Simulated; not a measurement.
# CAu, r2SCAN: a self-consistent calculation at fixed positions

Program: an electronic-structure code (development build), plane waves with its own PAW datasets. The cell is a known structure type with other elements put in, at an estimated volume. It was generated, and needn't be a real material.

## Input

Lengths are in Å, energies in eV and positions fractional. Keys for the starting density, mixing and convergence are left out.

```yaml
crystal:
  lattice:
    - [2.957488, 0.0, 0.0]
    - [0.0, 2.957488, 0.0]
    - [0.0, 0.0, 2.957488]
  atoms:
    - { symbol: C, position: [0.5, 0.5, 0.5] }
    - { symbol: Au, position: [0.0, 0.0, 0.0] }
kpoints:
  mp_grid: { grid: [6, 6, 6], shift: [0.0, 0.0, 0.0] }
magnetization:
  spin_polarized: false
scf:
  occupations: { method: fermi_dirac }
  lower_state_search: "off"
hamiltonian:
  pseudopotentials: { kind: paw }
  xc: r2scan
basis:
  ecutwfc: 500
```

## Result

- Free energy: -13410.2367 eV per cell, -6705.1183 eV per atom (its zero depends on the PAW datasets)
- Energy extrapolated to zero smearing: -13410.2242 eV per cell
- Valence electrons: 23
- k-points at the start of the run: 20
- Spin: not polarised

Electrons near each atom are the smooth valence density's integral over a sphere (radii in Å: C 1.06, Au 1.40). The spheres may overlap, only waves up to 11 Å⁻¹ are summed, and the values aren't ionic charges.

| Atom | Electrons |
|---|---|
| C 1 | 3.22 |
| Au 2 | 17.81 |

Long-wave Fourier components of the smooth valence density, as its integral over the cell times exp(-iG·r), in electrons:

| h k l | d, Å | Re | Im |
|---|---|---|---|
| 0 0 1 | 2.958 | 9.38 | 0.00 |
| 0 1 0 | 2.958 | 9.38 | 0.00 |
| 1 0 0 | 2.958 | 9.38 | 0.00 |
| 0 1 1 | 2.091 | 8.80 | 0.00 |
| 0 1 -1 | 2.091 | 8.80 | 0.00 |
| 1 0 1 | 2.091 | 8.80 | 0.00 |
| 1 0 -1 | 2.091 | 8.80 | 0.00 |
| 1 1 0 | 2.091 | 8.80 | 0.00 |
| 1 -1 0 | 2.091 | 8.80 | 0.00 |
| 1 1 1 | 1.708 | 4.58 | 0.00 |
| 1 1 -1 | 1.708 | 4.58 | 0.00 |
| 1 -1 1 | 1.708 | 4.58 | 0.00 |
| 1 -1 -1 | 1.708 | 4.58 | 0.00 |
| 0 0 2 | 1.479 | 4.00 | 0.00 |

This state isn't known to be the ground state.
